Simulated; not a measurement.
# Pb2Ga4S8, PBE: a self-consistent calculation at fixed positions

Program: an electronic-structure code (development build), plane waves with its own PAW datasets. The cell is a known structure type with other elements put in, then strained and with its atoms displaced. It was generated, and needn't be a real material.

## Input

Lengths are in Å, energies in eV and positions fractional. Keys for the starting density, mixing and convergence are left out.

```yaml
crystal:
  lattice:
    - [3.306775, -0.002893, 5.288623]
    - [0.002561, 9.932617, -0.007035]
    - [-2.931177, -0.004502, 5.290549]
  atoms:
    - { symbol: Pb, position: [0.053941, 0.250071, 0.968233] }
    - { symbol: Pb, position: [0.94815, 0.74815, 0.021097] }
    - { symbol: Ga, position: [0.346572, 0.057516, 0.364703] }
    - { symbol: Ga, position: [0.664088, 0.950689, 0.709136] }
    - { symbol: Ga, position: [0.658408, 0.553619, 0.713425] }
    - { symbol: Ga, position: [0.336171, 0.453847, 0.378461] }
    - { symbol: S, position: [0.371075, 0.05164, 0.996625] }
    - { symbol: S, position: [0.362481, 0.445026, 0.006051] }
    - { symbol: S, position: [0.997712, 6.4e-05, 0.676467] }
    - { symbol: S, position: [0.0011, 0.506809, 0.659492] }
    - { symbol: S, position: [0.642447, 0.837203, 0.363411] }
    - { symbol: S, position: [0.652734, 0.558968, 0.356637] }
    - { symbol: S, position: [0.617715, 0.749445, 0.871226] }
    - { symbol: S, position: [0.393545, 0.252337, 0.475602] }
kpoints:
  mp_grid: { grid: [4, 2, 4], shift: [0.0, 0.0, 0.0] }
magnetization:
  spin_polarized: false
scf:
  occupations: { method: fermi_dirac }
  lower_state_search: "off"
hamiltonian:
  pseudopotentials: { kind: paw }
  xc: pbe
basis:
  ecutwfc: 420
```

## Result

- Free energy: -46163.4443 eV per cell, -3297.3889 eV per atom (its zero depends on the PAW datasets)
- Energy extrapolated to zero smearing: -46163.4440 eV per cell
- Valence electrons: 128
- k-points at the start of the run: 20
- Spin: not polarised

Electrons near each atom are the smooth valence density's integral over a sphere (radii in Å: Pb 1.40, Ga 1.40, S 1.32). The spheres may overlap, only waves up to 11 Å⁻¹ are summed, and the values aren't ionic charges.

| Atom | Electrons |
|---|---|
| Pb 1 | 11.85 |
| Pb 2 | 12.20 |
| Ga 3 | 12.53 |
| Ga 4 | 12.82 |
| Ga 5 | 13.01 |
| Ga 6 | 12.95 |
| S 7 | 5.61 |
| S 8 | 5.56 |
| S 9 | 5.64 |
| S 10 | 5.77 |
| S 11 | 5.50 |
| S 12 | 5.56 |
| S 13 | 5.63 |
| S 14 | 5.60 |

Long-wave Fourier components of the smooth valence density, as its integral over the cell times exp(-iG·r), in electrons:

| h k l | d, Å | Re | Im |
|---|---|---|---|
| 0 1 0 | 9.933 | -2.75 | 3.42 |
| 1 0 0 | 5.455 | -12.9 | 0.89 |
| 0 0 1 | 5.290 | -1.77 | 9.90 |
| 1 0 1 | 5.290 | -2.22 | 10.2 |
| 0 2 0 | 4.966 | 21.9 | -1.05 |
| 1 -1 0 | 4.782 | 30.9 | 0.22 |
| 1 1 0 | 4.781 | -30.0 | -1.17 |
| 1 -1 1 | 4.672 | -11.6 | 3.35 |
| 0 1 -1 | 4.671 | 10.1 | 2.70 |
| 0 1 1 | 4.667 | -6.33 | 5.71 |
| 1 1 1 | 4.666 | 7.79 | -3.42 |
| 1 -2 0 | 3.673 | -24.5 | -3.15 |
| 1 2 0 | 3.672 | -26.0 | -2.77 |
| 1 -2 1 | 3.623 | -37.9 | 1.67 |

This state isn't known to be the ground state.
